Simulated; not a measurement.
# Co2P2S2, a composed functional: a self-consistent calculation at fixed positions

Program: an electronic-structure code (development build), plane waves with its own PAW datasets. The cell is a known structure type with other elements put in, at an estimated volume. It was generated, and needn't be a real material.

## Input

Lengths are in Å, energies in eV and positions fractional. Keys for the starting density, mixing and convergence are left out.

```yaml
crystal:
  lattice:
    - [0.0, 0.0, 4.56639]
    - [3.32259231, 0.0, 0.0]
    - [1.66129566, 5.74060486, -2.283195]
  atoms:
    - { symbol: Co, position: [0.6232, 0.8768, 0.2464], spin: 3.0 }
    - { symbol: Co, position: [0.3768, 0.1232, 0.7536], spin: -3.0 }
    - { symbol: P, position: [0.235, 0.5, 0.0] }
    - { symbol: P, position: [0.765, 0.5, 0.0] }
    - { symbol: S, position: [0.212, 0.788, 0.424] }
    - { symbol: S, position: [0.788, 0.212, 0.576] }
kpoints:
  mp_grid: { grid: [4, 6, 3], shift: [0, 0, 0] }
magnetization:
  spin_polarized: true
scf:
  occupations: { method: fermi_dirac, width: 0.0222 }
hamiltonian:
  pseudopotentials: { kind: paw }
  xc:
    exchange: pbe
    correlation: pbe
    exx: { coeff: 0.384, omega: 0.265 }
basis:
  ecutwfc: 420
```

## Result

- Free energy: -13564.5494 eV per cell, -2260.7582 eV per atom (its zero depends on the PAW datasets)
- Energy extrapolated to zero smearing: -13564.5481 eV per cell
- Valence electrons: 56
- k-points at the start of the run: 38
- Spin: collinear
- Total spin moment of the cell: about 0.0 μB

Electrons near each atom are the smooth valence density's integral over a sphere (radii in Å: Co 1.39, P 1.39, S 1.32). The spheres may overlap, only waves up to 11 Å⁻¹ are summed, and the values aren't ionic charges. The spin moments are the program's own, from other spheres that don't overlap.

| Atom | Electrons | Spin moment, μB |
|---|---|---|
| Co 1 | 16.47 | 2.48 |
| Co 2 | 16.48 | -2.47 |
| P 3 | 4.74 | 0.00 |
| P 4 | 4.75 | 0.00 |
| S 5 | 5.29 | 0.09 |
| S 6 | 5.29 | -0.07 |

Long-wave Fourier components of the smooth valence density, as its integral over the cell times exp(-iG·r), in electrons:

| h k l | d, Å | Re | Im |
|---|---|---|---|
| 0 0 1 | 5.741 | -0.34 | 0.00 |
| 1 0 0 | 4.243 | -18.1 | 0.00 |
| 1 0 -1 | 4.243 | -18.1 | 0.00 |
| 0 1 0 | 3.192 | 15.9 | 0.00 |
| 0 1 1 | 3.192 | 15.9 | 0.00 |
| 1 0 1 | 2.933 | 13.8 | 0.00 |
| 1 0 -2 | 2.933 | 13.8 | 0.00 |
| 0 0 2 | 2.870 | -18.6 | 0.00 |
| 1 1 0 | 2.687 | -19.5 | 0.00 |
| 1 -1 -1 | 2.687 | -19.5 | 0.00 |
| 0 1 2 | 2.509 | -19.7 | 0.00 |
| 0 1 -1 | 2.509 | -19.7 | 0.00 |
| 1 1 1 | 2.433 | -3.60 | 0.00 |
| 1 1 -1 | 2.433 | -3.60 | 0.00 |

This state isn't known to be the ground state.
